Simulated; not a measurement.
# Pd2Cs2Se6Zn2, a composed functional: a self-consistent calculation at fixed positions

Program: an electronic-structure code (development build), plane waves with its own PAW datasets. The cell is a known structure type with other elements put in, at an estimated volume. It was generated, and needn't be a real material.

## Input

Lengths are in Å, energies in eV and positions fractional. Keys for the starting density, mixing and convergence are left out.

```yaml
crystal:
  lattice:
    - [4.096266, 0.0, 0.0]
    - [2.048133, -7.693869, 0.0]
    - [0.0, 0.0, -10.84458]
  atoms:
    - { symbol: Pd, position: [0.0, 0.0, 0.0] }
    - { symbol: Pd, position: [0.0, 0.0, 0.5] }
    - { symbol: Cs, position: [0.74053, 0.51894, 0.75] }
    - { symbol: Cs, position: [0.25947, 0.48106, 0.25] }
    - { symbol: Se, position: [0.37981, 0.24038, 0.93795] }
    - { symbol: Se, position: [0.62019, 0.75962, 0.43795] }
    - { symbol: Se, position: [0.62019, 0.75962, 0.06205] }
    - { symbol: Se, position: [0.37981, 0.24038, 0.56205] }
    - { symbol: Se, position: [0.05473, 0.89054, 0.75] }
    - { symbol: Se, position: [0.94527, 0.10946, 0.25] }
    - { symbol: Zn, position: [0.45985, 0.0803, 0.75] }
    - { symbol: Zn, position: [0.54015, 0.9197, 0.25] }
kpoints:
  mp_grid: { grid: [5, 3, 2], shift: [0.0, 0.0, 0.0] }
magnetization:
  spin_polarized: false
scf:
  occupations: { method: methfessel_paxton, width: 0.0665 }
  lower_state_search: "off"
hamiltonian:
  pseudopotentials: { kind: paw }
  xc: { exchange: r2scan, correlation: pbe }
basis:
  ecutwfc: 500
```

## Result

- Free energy: -64864.7359 eV per cell, -5405.3947 eV per atom (its zero depends on the PAW datasets)
- Energy extrapolated to zero smearing: -64864.7329 eV per cell
- Valence electrons: 174
- k-points at the start of the run: 16
- Spin: not polarised

Electrons near each atom are the smooth valence density's integral over a sphere (radii in Å: Pd 1.40, Cs 1.40, Se 1.40, Zn 1.40). The spheres may overlap, only waves up to 11 Å⁻¹ are summed, and the values aren't ionic charges.

| Atom | Electrons |
|---|---|
| Pd 1 | 16.83 |
| Pd 2 | 16.83 |
| Cs 3 | 6.69 |
| Cs 4 | 6.69 |
| Se 5 | 14.97 |
| Se 6 | 14.97 |
| Se 7 | 14.97 |
| Se 8 | 14.97 |
| Se 9 | 15.03 |
| Se 10 | 15.03 |
| Zn 11 | 11.39 |
| Zn 12 | 11.39 |

Long-wave Fourier components of the smooth valence density, as its integral over the cell times exp(-iG·r), in electrons:

| h k l | d, Å | Re | Im |
|---|---|---|---|
| 0 1 0 | 7.694 | 65.2 | 0.00 |
| 0 1 1 | 6.275 | 12.5 | 0.00 |
| 0 1 -1 | 6.275 | -12.5 | 0.00 |
| 0 0 2 | 5.422 | 9.70 | 0.00 |
| 0 1 2 | 4.432 | 3.65 | 0.00 |
| 0 1 -2 | 4.432 | 3.65 | 0.00 |
| 1 0 0 | 3.958 | -4.52 | 0.00 |
| 1 1 0 | 3.958 | -4.52 | 0.00 |
| 0 2 0 | 3.847 | 0.85 | 0.00 |
| 1 0 1 | 3.718 | 17.3 | 0.00 |
| 1 0 -1 | 3.718 | -17.3 | 0.00 |
| 1 1 1 | 3.718 | -17.3 | 0.00 |
| 1 1 -1 | 3.718 | 17.3 | 0.00 |
| 0 2 1 | 3.626 | -4.02 | 0.00 |

This state isn't known to be the ground state.
